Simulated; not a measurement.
# Ca2F4, a composed functional: a self-consistent calculation at fixed positions

Program: an electronic-structure code (development build), plane waves with its own PAW datasets. The cell is strained, with displaced atoms. It was generated, and needn't be a real material.

## Input

Lengths are in Å, energies in eV and positions fractional. Keys for the starting density, mixing and convergence are left out.

```yaml
crystal:
  lattice:
    - [-2.807013, 5.556644, 2.620533]
    - [2.622401, -0.057282, 2.550485]
    - [2.650362, 2.742619, -0.085244]
  atoms:
    - { symbol: Ca, position: [0.258777, 0.774994, 0.478966] }
    - { symbol: Ca, position: [0.746217, 0.264778, 0.491857] }
    - { symbol: F, position: [0.116672, 0.316002, 0.309004] }
    - { symbol: F, position: [0.607871, 0.859196, 0.29143] }
    - { symbol: F, position: [0.35661, 0.108761, 0.771242] }
    - { symbol: F, position: [0.866627, 0.622192, 0.774624] }
kpoints:
  mp_grid: { grid: [2, 3, 3], shift: [0, 0, 0] }
magnetization:
  spin_polarized: false
scf:
  occupations: { method: fermi_dirac, width: 0.0536 }
hamiltonian:
  pseudopotentials: { kind: paw }
  xc: { exchange: pbe, correlation: pbe, exx: { coeff: 0.202 } }
basis:
  ecutwfc: 420
```

## Result

The hybrid ran on the mesh above. Its free energy and density were then corrected to a 3×6×6 mesh, by adding the change that a PBE run showed between the two meshes.

- Free energy: -6880.8074 eV per cell, -1146.8012 eV per atom (its zero depends on the PAW datasets)
- Valence electrons: 48
- k-points at the start of the run: 10
- Spin: not polarised

Electrons near each atom are the smooth valence density's integral over a sphere (radii in Å: Ca 1.40, F 0.96). The spheres may overlap, only waves up to 11 Å⁻¹ are summed, and the values aren't ionic charges.

| Atom | Electrons |
|---|---|
| Ca 1 | 8.68 |
| Ca 2 | 8.55 |
| F 3 | 6.79 |
| F 4 | 6.80 |
| F 5 | 6.80 |
| F 6 | 6.78 |

Long-wave Fourier components of the smooth valence density, as its integral over the cell times exp(-iG·r), in electrons:

| h k l | d, Å | Re | Im |
|---|---|---|---|
| 1 0 0 | 6.309 | -0.55 | -0.58 |
| 1 0 1 | 3.326 | -0.15 | 1.17 |
| 0 1 1 | 3.168 | -0.99 | -0.14 |
| 2 0 0 | 3.155 | -11.9 | 0.34 |
| 0 1 0 | 3.154 | 2.02 | -0.50 |
| 0 0 1 | 3.146 | -13.6 | -0.59 |
| 1 -1 0 | 3.096 | -9.56 | -1.53 |
| 1 1 1 | 3.011 | -11.3 | 0.58 |
| 2 0 1 | 2.774 | -10.6 | 2.04 |
| 1 -1 -1 | 2.680 | -10.3 | -3.25 |
| 1 1 0 | 2.608 | -9.95 | -6.05 |
| 2 -1 0 | 2.513 | 1.58 | -1.54 |
| 1 0 -1 | 2.485 | 0.42 | -0.13 |
| 2 1 1 | 2.417 | -0.24 | -0.72 |

This state isn't known to be the ground state.
